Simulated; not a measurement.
# Ge2Fe4O8, PBE: a self-consistent calculation at fixed positions

Program: an electronic-structure code (development build), plane waves with its own PAW datasets. The cell is strained, with displaced atoms. It was generated, and needn't be a real material.

## Input

Lengths are in Å, energies in eV and positions fractional. Keys for the starting density, mixing and convergence are left out.

```yaml
crystal:
  lattice:
    - [0.041226, 4.240931, 4.221334]
    - [4.236678, 0.008815, 4.253745]
    - [4.213131, 4.249794, 0.032363]
  atoms:
    - { symbol: Ge, position: [0.127312, 0.11484, 0.133578] }
    - { symbol: Ge, position: [0.871235, 0.883391, 0.861288] }
    - { symbol: Fe, position: [0.501952, 0.495817, 0.506081] }
    - { symbol: Fe, position: [0.011942, 0.497429, 0.503747] }
    - { symbol: Fe, position: [0.515097, 0.497477, 0.000507] }
    - { symbol: Fe, position: [0.483209, 0.01541, 0.507445] }
    - { symbol: O, position: [0.24749, 0.249813, 0.25386] }
    - { symbol: O, position: [0.238514, 0.755832, 0.750222] }
    - { symbol: O, position: [0.255013, 0.241182, 0.74915] }
    - { symbol: O, position: [0.756192, 0.238843, 0.760266] }
    - { symbol: O, position: [0.761823, 0.264595, 0.230682] }
    - { symbol: O, position: [0.75457, 0.767676, 0.744823] }
    - { symbol: O, position: [0.228363, 0.7644, 0.253447] }
    - { symbol: O, position: [0.763469, 0.754266, 0.221662] }
kpoints:
  mp_grid: { grid: [4, 4, 4], shift: [0.5, 0.0, 0.5] }
magnetization:
  spin_polarized: false
scf:
  occupations: { method: fermi_dirac, width: 0.0282 }
  lower_state_search: "off"
hamiltonian:
  pseudopotentials: { kind: paw }
  xc: pbe
basis:
  ecutwfc: 420
```

## Result

- Free energy: -31042.6954 eV per cell, -2217.3354 eV per atom (its zero depends on the PAW datasets)
- Energy extrapolated to zero smearing: -31042.6708 eV per cell
- Valence electrons: 140
- k-points at the start of the run: 32
- Spin: not polarised

Electrons near each atom are the smooth valence density's integral over a sphere (radii in Å: Ge 1.40, Fe 1.40, O 0.95). The spheres may overlap, only waves up to 11 Å⁻¹ are summed, and the values aren't ionic charges.

| Atom | Electrons |
|---|---|
| Ge 1 | 14.52 |
| Ge 2 | 15.09 |
| Fe 3 | 15.48 |
| Fe 4 | 15.62 |
| Fe 5 | 15.57 |
| Fe 6 | 15.63 |
| O 7 | 5.66 |
| O 8 | 5.68 |
| O 9 | 5.68 |
| O 10 | 5.72 |
| O 11 | 5.70 |
| O 12 | 5.75 |
| O 13 | 5.74 |
| O 14 | 5.68 |

Long-wave Fourier components of the smooth valence density, as its integral over the cell times exp(-iG·r), in electrons:

| h k l | d, Å | Re | Im |
|---|---|---|---|
| 1 1 1 | 4.907 | 9.73 | -2.83 |
| 0 1 0 | 4.894 | -8.69 | -2.01 |
| 0 0 1 | 4.857 | -10.8 | 1.76 |
| 1 0 0 | 4.843 | -9.10 | -0.87 |
| 1 0 1 | 4.241 | -1.82 | 3.62 |
| 1 1 0 | 4.221 | 0.85 | 0.65 |
| 0 1 1 | 4.204 | -0.19 | 2.60 |
| 1 2 1 | 3.002 | -19.0 | -1.68 |
| 1 1 2 | 2.992 | -18.9 | 0.43 |
| 0 1 -1 | 2.992 | 18.7 | 0.15 |
| 2 1 1 | 2.992 | -18.9 | -2.47 |
| 1 -1 0 | 2.979 | 19.1 | -4.28 |
| 1 0 -1 | 2.956 | 18.9 | 6.03 |
| 2 1 2 | 2.561 | -32.8 | 4.15 |

This state isn't known to be the ground state.
